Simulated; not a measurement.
# Si4Ce2Mn2, PBE: a self-consistent calculation at fixed positions

Program: an electronic-structure code (development build), plane waves with its own PAW datasets. The cell is strained, with displaced atoms. It was generated, and needn't be a real material.

## Input

Lengths are in Å, energies in eV and positions fractional. Keys for the starting density, mixing and convergence are left out.

```yaml
crystal:
  lattice:
    - [4.144631, 0.021752, -0.021125]
    - [2.025961, -8.823107, -0.044001]
    - [0.02073, -0.015398, -3.996822]
  atoms:
    - { symbol: Si, position: [0.470738, 0.05837, 0.747773] }
    - { symbol: Si, position: [0.518092, 0.924656, 0.265195] }
    - { symbol: Ce, position: [0.101614, 0.802378, 0.742308] }
    - { symbol: Ce, position: [0.905674, 0.207591, 0.238488] }
    - { symbol: Si, position: [0.314316, 0.353818, 0.757878] }
    - { symbol: Si, position: [0.664722, 0.655591, 0.236041] }
    - { symbol: Mn, position: [0.760637, 0.499803, 0.762901] }
    - { symbol: Mn, position: [0.257644, 0.497691, 0.230716] }
kpoints:
  mp_grid: { grid: [5, 2, 5], shift: [0.0, 0.0, 0.0] }
magnetization:
  spin_polarized: false
scf:
  occupations: { method: fermi_dirac }
  lower_state_search: "off"
hamiltonian:
  pseudopotentials: { kind: paw }
  xc: pbe
basis:
  ecutwfc: 420
```

## Result

- Free energy: -23496.1520 eV per cell, -2937.0190 eV per atom (its zero depends on the PAW datasets)
- Energy extrapolated to zero smearing: -23495.8795 eV per cell
- Valence electrons: 70
- k-points at the start of the run: 26
- Spin: not polarised

Electrons near each atom are the smooth valence density's integral over a sphere (radii in Å: Si 1.40, Ce 1.40, Mn 1.40). The spheres may overlap, only waves up to 11 Å⁻¹ are summed, and the values aren't ionic charges.

| Atom | Electrons |
|---|---|
| Si 1 | 3.58 |
| Si 2 | 3.68 |
| Ce 3 | 9.37 |
| Ce 4 | 9.33 |
| Si 5 | 3.66 |
| Si 6 | 3.64 |
| Mn 7 | 14.65 |
| Mn 8 | 14.66 |

Long-wave Fourier components of the smooth valence density, as its integral over the cell times exp(-iG·r), in electrons:

| h k l | d, Å | Re | Im |
|---|---|---|---|
| 0 1 0 | 8.833 | -20.2 | 0.04 |
| 0 2 0 | 4.417 | 14.4 | 1.62 |
| 1 0 0 | 4.044 | 5.64 | -0.55 |
| 1 1 0 | 4.025 | 4.74 | -0.99 |
| 0 0 1 | 3.997 | 2.67 | 0.09 |
| 0 1 1 | 3.652 | -10.3 | -0.42 |
| 0 1 -1 | 3.631 | 4.90 | -1.08 |
| 1 -1 0 | 3.406 | -3.06 | 0.32 |
| 1 2 0 | 3.373 | -2.61 | 0.00 |
| 0 2 1 | 2.975 | -3.24 | 0.30 |
| 0 2 -1 | 2.952 | 6.90 | -1.04 |
| 0 3 0 | 2.945 | -24.7 | 0.07 |
| 1 0 1 | 2.855 | -13.2 | 1.09 |
| 1 1 1 | 2.853 | 13.0 | -0.74 |

This state isn't known to be the ground state.
